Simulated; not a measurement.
# Ti2As2, PBE +U: a self-consistent calculation at fixed positions

Program: an electronic-structure code (development build), plane waves with its own PAW datasets. The cell is a known structure type with other elements put in, at an estimated volume. It was generated, and needn't be a real material.

## Input

Lengths are in Å, energies in eV and positions fractional. Keys for the starting density, mixing and convergence are left out.

```yaml
crystal:
  lattice:
    - [5.18050605, 2.59025302, 2.59025302]
    - [2.59025302, 5.18050605, 2.59025302]
    - [2.59025302, 2.59025302, 5.18050605]
  atoms:
    - { symbol: Ti, position: [0.0, 0.0, 0.0], spin: 1.0 }
    - { symbol: Ti, position: [0.5, 0.5, 0.5], spin: -1.0 }
    - { symbol: As, position: [0.25, 0.25, 0.25] }
    - { symbol: As, position: [0.75, 0.75, 0.75] }
kpoints:
  mp_grid: { grid: [6, 6, 6], shift: [0.5, 0.5, 0.5] }
magnetization:
  spin_polarized: true
scf:
  occupations: { method: fermi_dirac }
hamiltonian:
  pseudopotentials: { kind: paw }
  xc: pbe
  hubbard:
    projectors: all-electron-ortho-atomic
    sites: [{ species: Ti, l: d, u_eff: 3.08 }]
basis:
  ecutwfc: 420
```

## Result

- Free energy: -14709.1646 eV per cell, -3677.2912 eV per atom (its zero depends on the PAW datasets)
- Energy extrapolated to zero smearing: -14709.1547 eV per cell
- Valence electrons: 54
- k-points at the start of the run: 28
- Spin: collinear
- Total spin moment of the cell: about 0.0 μB

Electrons near each atom are the smooth valence density's integral over a sphere (radii in Å: Ti 1.40, As 1.40). The spheres may overlap, only waves up to 11 Å⁻¹ are summed, and the values aren't ionic charges. The spin moments are the program's own, from other spheres that don't overlap.

| Atom | Electrons | Spin moment, μB |
|---|---|---|
| Ti 1 | 10.95 | 0.84 |
| Ti 2 | 10.95 | -0.84 |
| As 3 | 14.44 | 0.00 |
| As 4 | 14.44 | 0.00 |

Long-wave Fourier components of the smooth valence density, as the integral over the cell of the density times exp(-iG·r), in electrons:

| h k l | d, Å | Re | Im |
|---|---|---|---|
| 0 1 1 | 2.991 | -5.69 | 0.00 |
| 1 0 1 | 2.991 | -5.69 | 0.00 |
| 1 1 0 | 2.991 | -5.69 | 0.00 |
| 2 2 2 | 2.991 | -5.85 | 0.00 |
| 2 1 1 | 2.590 | 30.9 | 0.00 |
| 1 2 1 | 2.590 | 30.9 | 0.00 |
| 1 1 2 | 2.590 | 30.9 | 0.00 |
| 1 -1 0 | 1.832 | 21.7 | 0.00 |
| 0 1 -1 | 1.832 | 21.7 | 0.00 |
| 1 0 -1 | 1.832 | 21.7 | 0.00 |
| 3 3 2 | 1.832 | 21.3 | 0.00 |
| 3 2 3 | 1.832 | 21.3 | 0.00 |
| 2 3 3 | 1.832 | 21.3 | 0.00 |
| 0 2 0 | 1.562 | -3.82 | 0.00 |

This state isn't known to be the ground state.
